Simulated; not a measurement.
# K2Se6, revPBE: a self-consistent calculation at fixed positions

Program: an electronic-structure code (development build), plane waves with its own PAW datasets. The cell is a known structure type with other elements put in, then strained and with its atoms displaced. It was generated, and needn't be a real material.

## Input

Lengths are in Å, energies in eV and positions fractional. Keys for the starting density, mixing and convergence are left out.

```yaml
crystal:
  lattice:
    - [3.577254, 0.025324, -0.002171]
    - [-1.766695, 3.13942, 0.029935]
    - [-0.010631, 0.163118, 17.663685]
  atoms:
    - { symbol: K, position: [0.015332, 0.029894, 0.002873] }
    - { symbol: K, position: [0.008087, 0.99299, 0.499165] }
    - { symbol: Se, position: [0.394612, 0.678996, 0.152537] }
    - { symbol: Se, position: [0.66594, 0.356014, 0.645509] }
    - { symbol: Se, position: [0.339587, 0.668536, 0.344024] }
    - { symbol: Se, position: [0.656776, 0.360073, 0.844984] }
    - { symbol: Se, position: [0.994615, 0.994057, 0.2546] }
    - { symbol: Se, position: [0.995215, 0.990604, 0.751244] }
kpoints:
  mp_grid: { grid: [6, 6, 1], shift: [0.0, 0.0, 0.5] }
magnetization:
  spin_polarized: false
scf:
  occupations: { method: fermi_dirac, width: 0.0499 }
  lower_state_search: "off"
hamiltonian:
  pseudopotentials: { kind: paw }
  xc: revpbe
basis:
  ecutwfc: 420
```

## Result

- Free energy: -35920.9199 eV per cell, -4490.1150 eV per atom (its zero depends on the PAW datasets)
- Energy extrapolated to zero smearing: -35920.8853 eV per cell
- Valence electrons: 114
- k-points at the start of the run: 20
- Spin: not polarised

Electrons near each atom are the smooth valence density's integral over a sphere (radii in Å: K 1.40, Se 1.40). The spheres may overlap, only waves up to 11 Å⁻¹ are summed, and the values aren't ionic charges.

| Atom | Electrons |
|---|---|
| K 1 | 7.84 |
| K 2 | 7.87 |
| Se 3 | 14.90 |
| Se 4 | 14.86 |
| Se 5 | 14.98 |
| Se 6 | 14.93 |
| Se 7 | 14.87 |
| Se 8 | 14.78 |

Long-wave Fourier components of the smooth valence density, as its integral over the cell times exp(-iG·r), in electrons:

| h k l | d, Å | Re | Im |
|---|---|---|---|
| 0 0 1 | 17.661 | -0.82 | -0.66 |
| 0 0 2 | 8.831 | -34.4 | 0.02 |
| 0 0 3 | 5.887 | 0.29 | 1.48 |
| 0 0 4 | 4.415 | -2.01 | -5.58 |
| 0 0 5 | 3.532 | 1.01 | -0.51 |
| 0 1 0 | 3.151 | 8.19 | 2.76 |
| 1 0 0 | 3.130 | 5.95 | 2.56 |
| 0 1 1 | 3.112 | 30.2 | -3.29 |
| 0 1 -1 | 3.093 | -29.7 | 2.64 |
| 1 -1 0 | 3.092 | 17.3 | -0.70 |
| 1 0 1 | 3.086 | -30.5 | 2.85 |
| 1 0 -1 | 3.078 | 26.4 | -2.03 |
| 1 -1 -1 | 3.051 | -31.8 | 1.76 |
| 1 -1 1 | 3.041 | 35.8 | 2.37 |

This state isn't known to be the ground state.
